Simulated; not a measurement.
# Ba3F6, PBE: a self-consistent calculation at fixed positions

Program: an electronic-structure code (development build), plane waves with its own PAW datasets. The cell is a slab in vacuum. It was generated, and needn't be a real material.

## Input

Lengths are in Å, energies in eV and positions fractional. Keys for the starting density, mixing and convergence are left out.

```yaml
crystal:
  lattice:
    - [4.202711, 0.0, 0.0]
    - [2.177401, -3.497292, 0.0]
    - [0.0, 0.0, 19.874679]
  atoms:
    - { symbol: Ba, position: [0.170229, 0.207277, 0.095195] }
    - { symbol: Ba, position: [0.452389, 0.604091, 0.271697] }
    - { symbol: Ba, position: [0.775474, 0.960192, 0.459861] }
    - { symbol: F, position: [0.472438, 0.553622, 0.134565] }
    - { symbol: F, position: [0.791257, 0.961078, 0.313552] }
    - { symbol: F, position: [0.1097, 0.377944, 0.499259] }
    - { symbol: F, position: [0.827882, 0.848214, 0.047047] }
    - { symbol: F, position: [0.133589, 0.268943, 0.222179] }
    - { symbol: F, position: [0.465461, 0.651223, 0.40921] }
kpoints:
  mp_grid: { grid: [5, 5, 1], shift: [0.5, 0.5, 0.0] }
magnetization:
  spin_polarized: false
scf:
  occupations: { method: fermi_dirac }
  lower_state_search: "off"
hamiltonian:
  pseudopotentials: { kind: paw }
  xc: pbe
basis:
  ecutwfc: 420
```

## Result

- Free energy: -22715.3256 eV per cell, -2523.9251 eV per atom (its zero depends on the PAW datasets)
- Energy extrapolated to zero smearing: -22715.3256 eV per cell
- Valence electrons: 72
- k-points at the start of the run: 13
- Spin: not polarised

Electrons near each atom are the smooth valence density's integral over a sphere (radii in Å: Ba 1.40, F 0.96). The spheres may overlap, only waves up to 11 Å⁻¹ are summed, and the values aren't ionic charges.

| Atom | Electrons |
|---|---|
| Ba 1 | 7.48 |
| Ba 2 | 7.46 |
| Ba 3 | 7.51 |
| F 4 | 6.75 |
| F 5 | 6.73 |
| F 6 | 6.75 |
| F 7 | 6.71 |
| F 8 | 6.74 |
| F 9 | 6.72 |

Long-wave Fourier components of the smooth valence density, as its integral over the cell times exp(-iG·r), in electrons:

| h k l | d, Å | Re | Im |
|---|---|---|---|
| 0 0 1 | 19.875 | -5.67 | -41.9 |
| 0 0 2 | 9.937 | 5.88 | -3.34 |
| 0 0 3 | 6.625 | -8.40 | -13.4 |
| 0 0 4 | 4.969 | 7.46 | -4.03 |
| 0 0 5 | 3.975 | -13.6 | -14.0 |
| 1 1 0 | 3.637 | -2.51 | 2.26 |
| 1 1 1 | 3.578 | -1.73 | -5.07 |
| 1 1 -1 | 3.578 | 1.24 | 2.22 |
| 1 0 0 | 3.568 | -0.22 | -0.34 |
| 1 0 1 | 3.512 | -0.55 | 3.18 |
| 1 0 -1 | 3.512 | 2.31 | -5.37 |
| 0 1 0 | 3.497 | -2.91 | 2.60 |
| 0 1 1 | 3.444 | 3.28 | 1.76 |
| 0 1 -1 | 3.444 | 0.21 | -2.63 |

This state isn't known to be the ground state.
